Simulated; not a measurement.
# Zn2AgAu, PBE: a self-consistent calculation at fixed positions

Program: an electronic-structure code (development build), plane waves with its own PAW datasets. The cell matches entry 2310025 of the Crystallography Open Database, at 1.026 times its volume per atom.

## Input

Lengths are in Å, energies in eV and positions fractional. Keys for the starting density, mixing and convergence are left out.

```yaml
crystal:
  lattice:
    - [0.0, 3.175151, 3.175151]
    - [3.175151, 0.0, 3.175151]
    - [3.175151, 3.175151, 0.0]
  atoms:
    - { symbol: Zn, position: [0.25, 0.25, 0.25] }
    - { symbol: Zn, position: [0.75, 0.75, 0.75] }
    - { symbol: Ag, position: [0.0, 0.0, 0.0] }
    - { symbol: Au, position: [0.5, 0.5, 0.5] }
kpoints:
  mp_grid: { grid: [5, 5, 5], shift: [0.0, 0.0, 0.0] }
magnetization:
  spin_polarized: false
scf:
  occupations: { method: cold, width: 0.0208 }
  lower_state_search: "off"
hamiltonian:
  pseudopotentials: { kind: paw }
  xc: pbe
basis:
  ecutwfc: 420
```

## Result

- Free energy: -27378.5643 eV per cell, -6844.6411 eV per atom (its zero depends on the PAW datasets)
- Energy extrapolated to zero smearing: -27378.5639 eV per cell
- Valence electrons: 62
- k-points at the start of the run: 10
- Spin: not polarised

Electrons near each atom are the smooth valence density's integral over a sphere (radii in Å: Zn 1.40, Ag 1.40, Au 1.40). The spheres may overlap, only waves up to 11 Å⁻¹ are summed, and the values aren't ionic charges.

| Atom | Electrons |
|---|---|
| Zn 1 | 11.31 |
| Zn 2 | 11.31 |
| Ag 3 | 18.13 |
| Au 4 | 17.89 |

Long-wave Fourier components of the smooth valence density, as its integral over the cell times exp(-iG·r), in electrons:

| h k l | d, Å | Re | Im |
|---|---|---|---|
| 0 1 0 | 3.666 | 0.68 | 0.00 |
| 1 0 0 | 3.666 | 0.68 | 0.00 |
| 1 1 1 | 3.666 | 0.68 | 0.00 |
| 0 0 1 | 3.666 | 0.68 | 0.00 |
| 0 1 1 | 3.175 | 8.05 | 0.00 |
| 1 0 1 | 3.175 | 8.05 | 0.00 |
| 1 1 0 | 3.175 | 8.05 | 0.00 |
| 1 2 1 | 2.245 | 32.0 | 0.00 |
| 2 1 1 | 2.245 | 32.0 | 0.00 |
| 0 1 -1 | 2.245 | 32.0 | 0.00 |
| 1 0 -1 | 2.245 | 32.0 | 0.00 |
| 1 1 2 | 2.245 | 32.0 | 0.00 |
| 1 -1 0 | 2.245 | 32.0 | 0.00 |
| 1 2 2 | 1.915 | 1.35 | 0.00 |

This state isn't known to be the ground state.
